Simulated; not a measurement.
# Se4Cu2O10, PBE: a self-consistent calculation at fixed positions

Program: an electronic-structure code (development build), plane waves with its own PAW datasets. The cell is disordered. It was generated, and needn't be a real material.

## Input

Lengths are in Å, energies in eV and positions fractional. Keys for the starting density, mixing and convergence are left out.

```yaml
crystal:
  lattice:
    - [6.458658, -1.019302, -1.081662]
    - [0.668965, 5.156145, 0.442663]
    - [1.220187, 0.236447, 6.529961]
  atoms:
    - { symbol: Se, position: [0.682899, 0.973892, 0.556221] }
    - { symbol: Se, position: [0.04384, 0.174021, 0.809751] }
    - { symbol: Se, position: [0.688331, 0.445394, 0.710402] }
    - { symbol: Se, position: [0.281037, 0.763131, 0.071044] }
    - { symbol: Cu, position: [0.318316, 0.428185, 0.461573] }
    - { symbol: Cu, position: [0.089954, 0.929173, 0.414484] }
    - { symbol: O, position: [0.553266, 0.417012, 0.05811] }
    - { symbol: O, position: [0.446862, 0.057063, 0.280531] }
    - { symbol: O, position: [0.340908, 0.459806, 0.835643] }
    - { symbol: O, position: [0.95585, 0.335627, 0.211383] }
    - { symbol: O, position: [0.607462, 0.790504, 0.906972] }
    - { symbol: O, position: [0.680154, 0.393891, 0.338817] }
    - { symbol: O, position: [0.092518, 0.698791, 0.771716] }
    - { symbol: O, position: [0.727342, 0.937575, 0.196305] }
    - { symbol: O, position: [0.341554, 0.970991, 0.694621] }
    - { symbol: O, position: [0.89883, 0.768103, 0.997679] }
kpoints:
  mp_grid: { grid: [3, 4, 3], shift: [0.5, 0.5, 0.5] }
magnetization:
  spin_polarized: false
scf:
  occupations: { method: fermi_dirac, width: 0.0278 }
  lower_state_search: "off"
hamiltonian:
  pseudopotentials: { kind: paw }
  xc: pbe
basis:
  ecutwfc: 420
```

## Result

- Free energy: -40757.1310 eV per cell, -2547.3207 eV per atom (its zero depends on the PAW datasets)
- Energy extrapolated to zero smearing: -40757.1080 eV per cell
- Valence electrons: 162
- k-points at the start of the run: 18
- Spin: not polarised

Electrons near each atom are the smooth valence density's integral over a sphere (radii in Å: Se 1.40, Cu 1.40, O 0.95). The spheres may overlap, only waves up to 11 Å⁻¹ are summed, and the values aren't ionic charges.

| Atom | Electrons |
|---|---|
| Se 1 | 14.50 |
| Se 2 | 14.44 |
| Se 3 | 14.53 |
| Se 4 | 14.38 |
| Cu 5 | 17.84 |
| Cu 6 | 17.86 |
| O 7 | 5.17 |
| O 8 | 5.25 |
| O 9 | 5.29 |
| O 10 | 5.17 |
| O 11 | 5.24 |
| O 12 | 5.21 |
| O 13 | 5.27 |
| O 14 | 5.18 |
| O 15 | 5.29 |
| O 16 | 5.19 |

Long-wave Fourier components of the smooth valence density, as its integral over the cell times exp(-iG·r), in electrons:

| h k l | d, Å | Re | Im |
|---|---|---|---|
| 1 0 0 | 6.621 | -2.30 | -10.7 |
| 0 0 1 | 6.579 | -14.8 | 8.58 |
| 0 1 0 | 5.160 | 6.75 | 3.71 |
| 1 0 1 | 4.712 | -5.52 | 3.29 |
| 1 0 -1 | 4.623 | 10.8 | -0.53 |
| 0 1 1 | 4.375 | -2.68 | 7.02 |
| 1 -1 0 | 4.158 | 12.1 | 0.73 |
| 1 1 0 | 3.987 | 26.3 | 4.09 |
| 0 1 -1 | 3.805 | -14.4 | 22.5 |
| 1 -1 -1 | 3.691 | -8.95 | -5.16 |
| 1 1 1 | 3.610 | 12.8 | -22.8 |
| 1 -1 1 | 3.362 | -16.3 | 10.3 |
| 2 0 0 | 3.310 | -15.8 | -18.4 |
| 0 0 2 | 3.289 | 3.68 | 10.7 |

This state isn't known to be the ground state.
